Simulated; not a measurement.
# Tl2Au2Bi2Se6, r2SCAN: a self-consistent calculation at fixed positions

Program: an electronic-structure code (development build), plane waves with its own PAW datasets. The cell is a known structure type with other elements put in, then strained and with its atoms displaced. It was generated, and needn't be a real material.

## Input

Lengths are in Å, energies in eV and positions fractional. Keys for the starting density, mixing and convergence are left out.

```yaml
crystal:
  lattice:
    - [6.325803, 3.715862, 0.001255]
    - [6.345391, -3.749312, -0.000751]
    - [-1.995372, -3.729308, -7.44583]
  atoms:
    - { symbol: Tl, position: [0.047899, 0.288583, 0.745798] }
    - { symbol: Tl, position: [0.952233, 0.702511, 0.251165] }
    - { symbol: Au, position: [0.184462, 0.811073, 0.988857] }
    - { symbol: Au, position: [0.745994, 0.248579, 0.98032] }
    - { symbol: Bi, position: [0.370053, 0.039091, 0.370226] }
    - { symbol: Bi, position: [0.626419, 0.980187, 0.664161] }
    - { symbol: Se, position: [0.479016, 0.184838, 0.187868] }
    - { symbol: Se, position: [0.573194, 0.769523, 0.824521] }
    - { symbol: Se, position: [0.974085, 0.783184, 0.639856] }
    - { symbol: Se, position: [0.527406, 0.653865, 0.331064] }
    - { symbol: Se, position: [0.039855, 0.162842, 0.34867] }
    - { symbol: Se, position: [0.499372, 0.306248, 0.69041] }
kpoints:
  mp_grid: { grid: [3, 3, 3], shift: [0.5, 0.0, 0.0] }
magnetization:
  spin_polarized: false
scf:
  occupations: { method: fermi_dirac }
  lower_state_search: "off"
hamiltonian:
  pseudopotentials: { kind: paw }
  xc: r2scan
basis:
  ecutwfc: 500
```

## Result

- Free energy: -106924.8510 eV per cell, -8910.4042 eV per atom (its zero depends on the PAW datasets)
- Energy extrapolated to zero smearing: -106924.8499 eV per cell
- Valence electrons: 190
- k-points at the start of the run: 14
- Spin: not polarised

Electrons near each atom are the smooth valence density's integral over a sphere (radii in Å: Tl 1.40, Au 1.40, Bi 1.40, Se 1.40). The spheres may overlap, only waves up to 11 Å⁻¹ are summed, and the values aren't ionic charges.

| Atom | Electrons |
|---|---|
| Tl 1 | 11.10 |
| Tl 2 | 11.13 |
| Au 3 | 17.67 |
| Au 4 | 17.87 |
| Bi 5 | 13.82 |
| Bi 6 | 13.82 |
| Se 7 | 15.02 |
| Se 8 | 15.14 |
| Se 9 | 15.13 |
| Se 10 | 14.97 |
| Se 11 | 15.63 |
| Se 12 | 15.64 |

Long-wave Fourier components of the smooth valence density, as its integral over the cell times exp(-iG·r), in electrons:

| h k l | d, Å | Re | Im |
|---|---|---|---|
| 0 0 1 | 7.445 | 0.11 | 4.73 |
| 0 1 0 | 6.181 | 29.9 | -1.48 |
| 1 0 -1 | 6.156 | 18.7 | 5.02 |
| 1 1 0 | 6.117 | 2.00 | 3.08 |
| 0 1 1 | 5.602 | -10.1 | -3.08 |
| 1 0 0 | 5.580 | -17.7 | 6.70 |
| 1 1 -1 | 5.477 | 47.3 | 2.16 |
| 1 1 1 | 4.219 | 10.8 | 0.42 |
| 0 1 -1 | 4.205 | 0.99 | 1.23 |
| 1 0 -2 | 4.198 | 8.28 | -1.51 |
| 1 -1 -1 | 3.732 | -14.7 | -1.38 |
| 0 0 2 | 3.722 | -32.6 | 9.06 |
| 0 1 2 | 3.685 | -3.45 | 4.03 |
| 1 2 0 | 3.684 | -10.5 | -1.02 |

This state isn't known to be the ground state.
